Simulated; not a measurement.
# Rh4C8Ce4, PBE: a self-consistent calculation at fixed positions

Program: an electronic-structure code (development build), plane waves with its own PAW datasets. The cell is disordered. It was generated, and needn't be a real material.

## Input

Lengths are in Å, energies in eV and positions fractional. Keys for the starting density, mixing and convergence are left out.

```yaml
crystal:
  lattice:
    - [5.821908, -1.219408, -1.369343]
    - [-1.440923, 6.895445, -0.355801]
    - [-0.240683, -0.320198, 6.722909]
  atoms:
    - { symbol: Rh, position: [0.574005, 0.832399, 0.048775] }
    - { symbol: Rh, position: [0.263818, 0.688483, 0.417421] }
    - { symbol: Rh, position: [0.099645, 0.130703, 0.841593] }
    - { symbol: Rh, position: [0.520819, 0.173105, 0.13607] }
    - { symbol: C, position: [0.688835, 0.067248, 0.832654] }
    - { symbol: C, position: [0.373415, 0.858778, 0.740792] }
    - { symbol: C, position: [0.78346, 0.847323, 0.824634] }
    - { symbol: C, position: [0.264282, 0.883461, 0.185093] }
    - { symbol: C, position: [0.701128, 0.485224, 0.088777] }
    - { symbol: C, position: [0.002578, 0.453935, 0.537777] }
    - { symbol: C, position: [0.562671, 0.246179, 0.470076] }
    - { symbol: C, position: [0.228413, 0.008837, 0.604212] }
    - { symbol: Ce, position: [0.08562, 0.145281, 0.274961] }
    - { symbol: Ce, position: [0.79511, 0.714712, 0.435312] }
    - { symbol: Ce, position: [0.046442, 0.529001, 0.928989] }
    - { symbol: Ce, position: [0.459992, 0.470336, 0.720844] }
kpoints:
  mp_grid: { grid: [4, 3, 3], shift: [0.0, 0.5, 0.5] }
magnetization:
  spin_polarized: false
scf:
  occupations: { method: fermi_dirac }
  lower_state_search: "off"
hamiltonian:
  pseudopotentials: { kind: paw }
  xc: pbe
basis:
  ecutwfc: 420
```

## Result

- Free energy: -53906.5506 eV per cell, -3369.1594 eV per atom (its zero depends on the PAW datasets)
- Energy extrapolated to zero smearing: -53906.2335 eV per cell
- Valence electrons: 148
- k-points at the start of the run: 19
- Spin: not polarised

Electrons near each atom are the smooth valence density's integral over a sphere (radii in Å: Rh 1.40, C 1.06, Ce 1.40). The spheres may overlap, only waves up to 11 Å⁻¹ are summed, and the values aren't ionic charges.

| Atom | Electrons |
|---|---|
| Rh 1 | 16.42 |
| Rh 2 | 16.31 |
| Rh 3 | 16.31 |
| Rh 4 | 16.30 |
| C 5 | 3.44 |
| C 6 | 3.56 |
| C 7 | 3.57 |
| C 8 | 3.50 |
| C 9 | 3.50 |
| C 10 | 3.41 |
| C 11 | 3.29 |
| C 12 | 3.52 |
| Ce 13 | 9.41 |
| Ce 14 | 9.42 |
| Ce 15 | 9.40 |
| Ce 16 | 9.53 |

Long-wave Fourier components of the smooth valence density, as its integral over the cell times exp(-iG·r), in electrons:

| h k l | d, Å | Re | Im |
|---|---|---|---|
| 0 1 0 | 6.389 | 11.0 | 5.87 |
| 0 0 1 | 6.385 | 14.0 | -3.62 |
| 1 0 0 | 5.377 | -10.7 | -13.6 |
| 1 -1 0 | 5.354 | -0.55 | 5.39 |
| 0 1 -1 | 5.065 | 11.8 | -7.96 |
| 1 0 -1 | 4.923 | -13.3 | 0.40 |
| 1 -1 -1 | 4.402 | 9.44 | -9.59 |
| 0 1 1 | 4.114 | 20.8 | -15.1 |
| 1 -1 1 | 3.857 | -6.66 | 23.2 |
| 1 0 1 | 3.605 | -7.17 | 23.8 |
| 1 1 -1 | 3.537 | -26.4 | -8.72 |
| 1 1 0 | 3.465 | -6.17 | -7.60 |
| 1 -2 0 | 3.447 | 29.1 | 14.9 |
| 1 0 -2 | 3.211 | -16.2 | -21.6 |

This state isn't known to be the ground state.
